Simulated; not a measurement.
# Si2Ba2Lu2, a composed functional: a self-consistent calculation at fixed positions

Program: an electronic-structure code (development build), plane waves with its own PAW datasets. The cell is a known structure type with other elements put in, at an estimated volume. It was generated, and needn't be a real material.

## Input

Lengths are in Å, energies in eV and positions fractional. Keys for the starting density, mixing and convergence are left out.

```yaml
crystal:
  lattice:
    - [2.322644, 4.022933, 0.0]
    - [-2.322644, 4.022933, 0.0]
    - [0.0, 0.0, 7.918362]
  atoms:
    - { symbol: Si, position: [0.3333, 0.3334, 0.75] }
    - { symbol: Si, position: [0.6666, 0.6667, 0.25] }
    - { symbol: Ba, position: [0.3333, 0.3334, 0.25] }
    - { symbol: Ba, position: [0.6666, 0.6667, 0.75] }
    - { symbol: Lu, position: [0.0, 0.0, 0.0] }
    - { symbol: Lu, position: [0.0, 0.0, 0.5] }
kpoints:
  mp_grid: { grid: [3, 3, 1], shift: [0, 0, 0] }
magnetization:
  spin_polarized: false
scf:
  occupations: { method: gaussian, width: 0.2016 }
hamiltonian:
  pseudopotentials: { kind: paw }
  xc: { preset: r2scan0, exx: 0.284 }
basis:
  ecutwfc: 500
```

## Result

The hybrid ran on the mesh above. Its free energy and density were then corrected to a 5×5×3 mesh, by adding the change that an r2SCAN run showed between the two meshes.

- Free energy: -42679.9366 eV per cell, -7113.3228 eV per atom (its zero depends on the PAW datasets)
- Valence electrons: 78
- k-points at the start of the run: 4
- Spin: not polarised

Electrons near each atom are the smooth valence density's integral over a sphere (radii in Å: Si 1.40, Ba 1.40, Lu 1.40). The spheres may overlap, only waves up to 11 Å⁻¹ are summed, and the values aren't ionic charges.

| Atom | Electrons |
|---|---|
| Si 1 | 3.43 |
| Si 2 | 3.43 |
| Ba 3 | 7.74 |
| Ba 4 | 7.74 |
| Lu 5 | 22.73 |
| Lu 6 | 22.73 |

Long-wave Fourier components of the smooth valence density, as its integral over the cell times exp(-iG·r), in electrons:

| h k l | d, Å | Re | Im |
|---|---|---|---|
| 0 1 0 | 4.023 | 32.1 | 0.00 |
| 1 0 0 | 4.023 | 32.1 | 0.00 |
| 1 1 0 | 4.023 | 32.1 | 0.00 |
| 0 0 2 | 3.959 | 24.4 | 0.00 |
| 0 1 1 | 3.587 | -4.88 | 0.00 |
| 0 1 -1 | 3.587 | 4.88 | 0.00 |
| 1 0 1 | 3.587 | -4.88 | 0.00 |
| 1 0 -1 | 3.587 | 4.88 | 0.00 |
| 1 1 1 | 3.587 | 4.88 | 0.00 |
| 1 1 -1 | 3.587 | -4.88 | 0.00 |
| 0 1 2 | 2.822 | 36.7 | 0.00 |
| 0 1 -2 | 2.822 | 36.7 | 0.00 |
| 1 0 2 | 2.822 | 36.7 | 0.00 |
| 1 0 -2 | 2.822 | 36.7 | 0.00 |

This state isn't known to be the ground state.
